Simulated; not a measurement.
# As10Ga10NiN2, PBE: a self-consistent calculation at fixed positions

Program: an electronic-structure code (development build), plane waves with its own PAW datasets. The cell is a stack of two films. It was generated, and needn't be a real material.

## Input

Lengths are in Å, energies in eV and positions fractional. Keys for the starting density, mixing and convergence are left out.

```yaml
crystal:
  lattice:
    - [3.651408, 0.039006, 0.016553]
    - [-1.671759, 3.001862, -0.036194]
    - [0.176019, -0.358103, 37.91379]
  atoms:
    - { symbol: As, position: [0.537776, 0.792829, 0.064706] }
    - { symbol: As, position: [0.240333, 0.159727, 0.160601] }
    - { symbol: As, position: [0.028737, 0.598024, 0.249273] }
    - { symbol: As, position: [0.633946, 0.857917, 0.344092] }
    - { symbol: As, position: [0.523881, 0.252849, 0.431676] }
    - { symbol: As, position: [0.050072, 0.53207, 0.52382] }
    - { symbol: As, position: [0.850341, 0.948978, 0.614311] }
    - { symbol: As, position: [0.54074, 0.269498, 0.711493] }
    - { symbol: As, position: [0.271981, 0.671042, 0.805587] }
    - { symbol: As, position: [0.069398, 0.101717, 0.894007] }
    - { symbol: Ga, position: [0.218524, 0.104221, 0.023846] }
    - { symbol: Ga, position: [0.884078, 0.530923, 0.115794] }
    - { symbol: Ga, position: [0.642308, 0.798077, 0.207985] }
    - { symbol: Ga, position: [0.335966, 0.179042, 0.304105] }
    - { symbol: Ga, position: [0.062635, 0.53654, 0.388113] }
    - { symbol: Ga, position: [0.695216, 0.872515, 0.480169] }
    - { symbol: Ga, position: [0.419271, 0.20269, 0.568449] }
    - { symbol: Ga, position: [0.196617, 0.530992, 0.663867] }
    - { symbol: Ga, position: [0.86733, 0.952807, 0.756348] }
    - { symbol: Ga, position: [0.617365, 0.381537, 0.848873] }
    - { symbol: Ni, position: [0.847119, 0.439774, 0.959764] }
    - { symbol: "N", position: [0.140166, 0.036684, 0.973935] }
    - { symbol: "N", position: [0.45212, 0.756449, 0.940466] }
kpoints:
  mp_grid: { grid: [6, 6, 1], shift: [0.0, 0.5, 0.5] }
magnetization:
  spin_polarized: false
scf:
  occupations: { method: fermi_dirac }
  lower_state_search: "off"
hamiltonian:
  pseudopotentials: { kind: paw }
  xc: pbe
basis:
  ecutwfc: 420
```

## Result

- Free energy: -92992.7613 eV per cell, -4043.1635 eV per atom (its zero depends on the PAW datasets)
- Energy extrapolated to zero smearing: -92992.5763 eV per cell
- Valence electrons: 308
- k-points at the start of the run: 18
- Spin: not polarised

Electrons near each atom are the smooth valence density's integral over a sphere (radii in Å: As 1.40, Ga 1.40, Ni 1.38, N 1.02). The spheres may overlap, only waves up to 11 Å⁻¹ are summed, and the values aren't ionic charges.

| Atom | Electrons |
|---|---|
| As 1 | 14.05 |
| As 2 | 14.02 |
| As 3 | 14.02 |
| As 4 | 14.22 |
| As 5 | 14.11 |
| As 6 | 14.10 |
| As 7 | 13.99 |
| As 8 | 14.01 |
| As 9 | 14.01 |
| As 10 | 13.74 |
| Ga 11 | 12.27 |
| Ga 12 | 11.90 |
| Ga 13 | 12.06 |
| Ga 14 | 12.01 |
| Ga 15 | 12.09 |
| Ga 16 | 12.01 |
| Ga 17 | 11.99 |
| Ga 18 | 11.87 |
| Ga 19 | 11.91 |
| Ga 20 | 12.07 |
| Ni 21 | 17.78 |
| N 22 | 4.70 |
| N 23 | 4.41 |

Long-wave Fourier components of the smooth valence density, as its integral over the cell times exp(-iG·r), in electrons:

| h k l | d, Å | Re | Im |
|---|---|---|---|
| 0 0 1 | 37.907 | 2.45 | -0.43 |
| 0 0 2 | 18.954 | 4.78 | 5.25 |
| 0 0 3 | 12.636 | 1.81 | 2.81 |
| 0 0 4 | 9.477 | 1.27 | 3.40 |
| 0 0 5 | 7.582 | 3.74 | 8.66 |
| 0 0 6 | 6.318 | 2.28 | -0.57 |
| 0 0 7 | 5.415 | -4.49 | 6.42 |
| 0 0 8 | 4.738 | -6.82 | 11.9 |
| 0 0 9 | 4.212 | -9.81 | 5.22 |
| 0 0 10 | 3.791 | -14.9 | -5.75 |
| 0 0 11 | 3.446 | -22.8 | 17.3 |
| 1 0 0 | 3.209 | 2.17 | 1.71 |
| 1 0 -1 | 3.198 | 13.2 | -10.2 |
| 1 0 1 | 3.197 | 10.4 | -1.07 |

This state isn't known to be the ground state.
